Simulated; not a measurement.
# Cu2Zr2, r2SCAN0: a self-consistent calculation at fixed positions

Program: an electronic-structure code (development build), plane waves with its own PAW datasets. The cell is a known structure type with other elements put in, at an estimated volume. It was generated, and needn't be a real material.

## Input

Lengths are in Å, energies in eV and positions fractional. Keys for the starting density, mixing and convergence are left out.

```yaml
crystal:
  lattice:
    - [3.27235026, 0.0, 0.0]
    - [0.0, 3.27235026, 0.0]
    - [0.0, 0.0, 6.2304863]
  atoms:
    - { symbol: Cu, position: [0.0, 0.5, 0.105], spin: 1.0 }
    - { symbol: Cu, position: [0.5, 0.0, 0.895], spin: -1.0 }
    - { symbol: Zr, position: [0.0, 0.5, 0.645], spin: 0.0 }
    - { symbol: Zr, position: [0.5, 0.0, 0.355], spin: 0.0 }
kpoints:
  mp_grid: { grid: [3, 3, 2], shift: [0, 0, 0] }
magnetization:
  spin_polarized: true
scf:
  occupations: { method: methfessel_paxton, width: 0.0253 }
hamiltonian:
  pseudopotentials: { kind: paw }
  xc: r2scan0
basis:
  ecutwfc: 500
```

## Result

The hybrid ran on the mesh above. Its free energy and density were then corrected to a 6×6×3 mesh, by adding the change that an r2SCAN run showed between the two meshes.

- Free energy: -21646.9985 eV per cell, -5411.7496 eV per atom (its zero depends on the PAW datasets)
- Valence electrons: 62
- k-points at the start of the run: 6
- Spin: collinear
- Total spin moment of the cell: about -0.1 μB

Electrons near each atom are the smooth valence density's integral over a sphere (radii in Å: Cu 1.40, Zr 1.40). The spheres may overlap, only waves up to 11 Å⁻¹ are summed, and the values aren't ionic charges. The spin moments are the program's own, from other spheres that don't overlap.

| Atom | Electrons | Spin moment, μB |
|---|---|---|
| Cu 1 | 18.70 | -0.01 |
| Cu 2 | 18.70 | -0.01 |
| Zr 3 | 10.10 | -0.03 |
| Zr 4 | 10.10 | -0.03 |

Long-wave Fourier components of the smooth valence density, as the integral over the cell of the density times exp(-iG·r), in electrons:

| h k l | d, Å | Re | Im |
|---|---|---|---|
| 0 0 1 | 6.231 | 15.8 | 0.00 |
| 0 0 2 | 3.115 | 4.46 | 0.00 |
| 0 1 1 | 2.897 | 0.00 | 8.86 |
| 0 1 -1 | 2.897 | 0.00 | -8.86 |
| 1 0 1 | 2.897 | 0.00 | -8.86 |
| 1 0 -1 | 2.897 | 0.00 | 8.86 |
| 1 1 0 | 2.314 | -33.4 | 0.00 |
| 1 -1 0 | 2.314 | -33.4 | 0.00 |
| 0 1 2 | 2.256 | 0.00 | 31.7 |
| 0 1 -2 | 2.256 | 0.00 | -31.7 |
| 1 0 2 | 2.256 | 0.00 | -31.7 |
| 1 0 -2 | 2.256 | 0.00 | 31.7 |
| 1 1 1 | 2.169 | -14.7 | 0.00 |
| 1 1 -1 | 2.169 | -14.7 | 0.00 |

This state isn't known to be the ground state. The atoms' spin moments are those before the correction to the finer mesh.
